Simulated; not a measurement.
# Rb4Se6, r2SCAN: a self-consistent calculation at fixed positions

Program: an electronic-structure code (development build), plane waves with its own PAW datasets. The cell matches entry 1527165 of the Crystallography Open Database, at 0.991 times its volume per atom.

## Input

Lengths are in Å, energies in eV and positions fractional. Keys for the starting density, mixing and convergence are left out.

```yaml
crystal:
  lattice:
    - [3.916161, 5.412636, 0.0]
    - [3.916161, -5.412636, 0.0]
    - [0.0, 0.0, -7.952956]
  atoms:
    - { symbol: Rb, position: [0.0982, 0.9018, 0.0481] }
    - { symbol: Rb, position: [0.9018, 0.0982, 0.5481] }
    - { symbol: Se, position: [0.7883, 0.2117, 0.0] }
    - { symbol: Se, position: [0.2117, 0.7883, 0.5] }
    - { symbol: Se, position: [0.0736, 0.4014, 0.1727] }
    - { symbol: Se, position: [0.9264, 0.5986, 0.6727] }
    - { symbol: Se, position: [0.5986, 0.9264, 0.1727] }
    - { symbol: Se, position: [0.4014, 0.0736, 0.6727] }
    - { symbol: Rb, position: [0.5777, 0.4223, 0.3295] }
    - { symbol: Rb, position: [0.4223, 0.5777, 0.8295] }
kpoints:
  mp_grid: { grid: [3, 3, 3], shift: [0.0, 0.0, 0.0] }
magnetization:
  spin_polarized: false
scf:
  occupations: { method: fermi_dirac }
  lower_state_search: "off"
hamiltonian:
  pseudopotentials: { kind: paw }
  xc: r2scan
basis:
  ecutwfc: 500
```

## Result

- Free energy: -45990.3283 eV per cell, -4599.0328 eV per atom (its zero depends on the PAW datasets)
- Energy extrapolated to zero smearing: -45990.3270 eV per cell
- Valence electrons: 132
- k-points at the start of the run: 8
- Spin: not polarised

Electrons near each atom are the smooth valence density's integral over a sphere (radii in Å: Rb 1.40, Se 1.40). The spheres may overlap, only waves up to 11 Å⁻¹ are summed, and the values aren't ionic charges.

| Atom | Electrons |
|---|---|
| Rb 1 | 7.47 |
| Rb 2 | 7.47 |
| Se 3 | 15.01 |
| Se 4 | 15.01 |
| Se 5 | 15.04 |
| Se 6 | 15.04 |
| Se 7 | 15.04 |
| Se 8 | 15.04 |
| Rb 9 | 7.45 |
| Rb 10 | 7.45 |

Long-wave Fourier components of the smooth valence density, as its integral over the cell times exp(-iG·r), in electrons:

| h k l | d, Å | Re | Im |
|---|---|---|---|
| 0 1 0 | 6.346 | 8.39 | 0.00 |
| 1 0 0 | 6.346 | 8.39 | 0.00 |
| 1 -1 0 | 5.413 | -39.2 | 0.00 |
| 0 1 1 | 4.960 | -6.36 | -18.0 |
| 0 1 -1 | 4.960 | 6.36 | -18.0 |
| 1 0 1 | 4.960 | 6.36 | 18.0 |
| 1 0 -1 | 4.960 | -6.36 | 18.0 |
| 1 -1 1 | 4.475 | 29.3 | 28.1 |
| 1 -1 -1 | 4.475 | -29.3 | 28.1 |
| 0 0 2 | 3.977 | -0.37 | -39.0 |
| 1 1 0 | 3.916 | -3.15 | 0.00 |
| 0 1 2 | 3.369 | 15.3 | -12.9 |
| 0 1 -2 | 3.369 | 15.3 | 12.9 |
| 1 0 2 | 3.369 | 15.3 | -12.9 |

This state isn't known to be the ground state.
